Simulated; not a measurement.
# Ba2S2Sb2, PBEsol: a self-consistent calculation at fixed positions

Program: an electronic-structure code (development build), plane waves with its own PAW datasets. The cell is a known structure type with other elements put in, then strained and with its atoms displaced. It was generated, and needn't be a real material.

## Input

Lengths are in Å, energies in eV and positions fractional. Keys for the starting density, mixing and convergence are left out.

```yaml
crystal:
  lattice:
    - [2.391026, 4.163831, -0.011228]
    - [-2.345628, 4.13762, 0.00687]
    - [-0.035492, -0.004934, 9.257317]
  atoms:
    - { symbol: Ba, position: [0.014935, 0.004129, 0.006833] }
    - { symbol: Ba, position: [0.971597, 0.991483, 0.489022] }
    - { symbol: S, position: [0.347007, 0.350085, 0.260249] }
    - { symbol: S, position: [0.615638, 0.688227, 0.773691] }
    - { symbol: Sb, position: [0.334674, 0.36786, 0.76043] }
    - { symbol: Sb, position: [0.675265, 0.66862, 0.248431] }
kpoints:
  mp_grid: { grid: [4, 5, 2], shift: [0.5, 0.5, 0.5] }
magnetization:
  spin_polarized: false
scf:
  occupations: { method: fermi_dirac }
  lower_state_search: "off"
hamiltonian:
  pseudopotentials: { kind: paw }
  xc: pbesol
basis:
  ecutwfc: 420
```

## Result

- Free energy: -26316.1800 eV per cell, -4386.0300 eV per atom (its zero depends on the PAW datasets)
- Energy extrapolated to zero smearing: -26316.1174 eV per cell
- Valence electrons: 62
- k-points at the start of the run: 20
- Spin: not polarised

Electrons near each atom are the smooth valence density's integral over a sphere (radii in Å: Ba 1.40, S 1.32, Sb 1.40). The spheres may overlap, only waves up to 11 Å⁻¹ are summed, and the values aren't ionic charges.

| Atom | Electrons |
|---|---|
| Ba 1 | 7.36 |
| Ba 2 | 7.35 |
| S 3 | 5.21 |
| S 4 | 5.23 |
| Sb 5 | 13.13 |
| Sb 6 | 13.12 |

Long-wave Fourier components of the smooth valence density, as its integral over the cell times exp(-iG·r), in electrons:

| h k l | d, Å | Re | Im |
|---|---|---|---|
| 0 0 1 | 9.257 | 1.55 | -1.06 |
| 0 0 2 | 4.629 | -19.5 | 3.43 |
| 1 1 0 | 4.151 | -1.49 | 2.01 |
| 1 0 0 | 4.133 | -5.24 | 0.19 |
| 0 1 0 | 4.095 | -6.04 | 2.11 |
| 1 1 -1 | 3.789 | 11.8 | -4.10 |
| 1 1 1 | 3.786 | -12.3 | 0.34 |
| 1 0 -1 | 3.784 | -13.8 | 0.45 |
| 1 0 1 | 3.764 | 12.5 | -2.98 |
| 0 1 1 | 3.753 | 10.2 | -1.83 |
| 0 1 -1 | 3.736 | -11.2 | 1.60 |
| 1 0 -2 | 3.094 | 18.4 | 1.57 |
| 1 1 -2 | 3.092 | 17.4 | -0.32 |
| 1 1 2 | 3.089 | 15.4 | -1.21 |

This state isn't known to be the ground state.
